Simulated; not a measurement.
# Te8Cu4Dy4, a composed functional: a self-consistent calculation at fixed positions

Program: an electronic-structure code (development build), plane waves with its own PAW datasets. The cell is a known structure type with other elements put in, then strained and with its atoms displaced. It was generated, and needn't be a real material.

## Input

Lengths are in Å, energies in eV and positions fractional. Keys for the starting density, mixing and convergence are left out.

```yaml
crystal:
  lattice:
    - [7.028923, 0.256857, 0.038936]
    - [0.284487, 7.448022, 0.131984]
    - [-0.882768, 0.091709, 7.186881]
  atoms:
    - { symbol: Te, position: [0.080906, 0.388865, 0.302529] }
    - { symbol: Te, position: [0.900315, 0.890998, 0.210617] }
    - { symbol: Te, position: [0.887656, 0.624389, 0.718505] }
    - { symbol: Te, position: [0.080462, 0.124019, 0.777041] }
    - { symbol: Cu, position: [0.066475, 0.661306, 0.032845] }
    - { symbol: Cu, position: [0.898442, 0.168252, 0.473002] }
    - { symbol: Cu, position: [0.920106, 0.358873, 0.945049] }
    - { symbol: Cu, position: [0.089206, 0.826581, 0.535608] }
    - { symbol: Dy, position: [0.330901, 0.029298, 0.180589] }
    - { symbol: Dy, position: [0.700857, 0.542702, 0.290584] }
    - { symbol: Dy, position: [0.690468, 0.959339, 0.779785] }
    - { symbol: Dy, position: [0.286438, 0.420368, 0.67925] }
    - { symbol: Te, position: [0.585635, 0.275378, 0.018389] }
    - { symbol: Te, position: [0.411961, 0.777313, 0.519576] }
    - { symbol: Te, position: [0.393679, 0.730068, 0.988041] }
    - { symbol: Te, position: [0.567482, 0.228924, 0.480813] }
kpoints:
  mp_grid: { grid: [3, 3, 3], shift: [0.0, 0.0, 0.0] }
magnetization:
  spin_polarized: false
scf:
  occupations: { method: fermi_dirac }
  lower_state_search: standard
hamiltonian:
  pseudopotentials: { kind: paw }
  xc: { exchange: r2scan, correlation: pbesol }
basis:
  ecutwfc: 500
```

## Result

- Free energy: -125091.8628 eV per cell, -7818.2414 eV per atom (its zero depends on the PAW datasets)
- Energy extrapolated to zero smearing: -125091.3276 eV per cell
- Valence electrons: 284
- k-points at the start of the run: 14
- Spin: not polarised

Electrons near each atom are the smooth valence density's integral over a sphere (radii in Å: Te 1.40, Cu 1.40, Dy 1.40). The spheres may overlap, only waves up to 11 Å⁻¹ are summed, and the values aren't ionic charges.

| Atom | Electrons |
|---|---|
| Te 1 | 14.37 |
| Te 2 | 14.31 |
| Te 3 | 14.43 |
| Te 4 | 14.43 |
| Cu 5 | 18.77 |
| Cu 6 | 18.86 |
| Cu 7 | 18.71 |
| Cu 8 | 18.75 |
| Dy 9 | 17.88 |
| Dy 10 | 17.88 |
| Dy 11 | 17.88 |
| Dy 12 | 17.87 |
| Te 13 | 14.38 |
| Te 14 | 14.42 |
| Te 15 | 14.40 |
| Te 16 | 14.47 |

Long-wave Fourier components of the smooth valence density, as its integral over the cell times exp(-iG·r), in electrons:

| h k l | d, Å | Re | Im |
|---|---|---|---|
| 0 1 0 | 7.429 | -1.35 | -1.14 |
| 0 0 1 | 7.188 | -3.53 | 3.74 |
| 1 0 0 | 6.965 | 35.7 | 3.75 |
| 1 0 -1 | 5.327 | -2.88 | -5.44 |
| 1 1 0 | 5.292 | 8.58 | 1.70 |
| 0 1 1 | 5.258 | -12.9 | 6.85 |
| 0 1 -1 | 5.079 | -14.2 | 3.27 |
| 1 -1 0 | 4.894 | -28.0 | -4.33 |
| 1 0 1 | 4.731 | 3.66 | 6.74 |
| 1 1 -1 | 4.401 | -0.65 | 0.50 |
| 1 -1 -1 | 4.260 | 11.3 | -13.1 |
| 1 1 1 | 4.135 | -42.9 | -8.63 |
| 1 -1 1 | 3.860 | -55.6 | -4.58 |
| 0 2 0 | 3.715 | -19.7 | 8.62 |

This state isn't known to be the ground state.
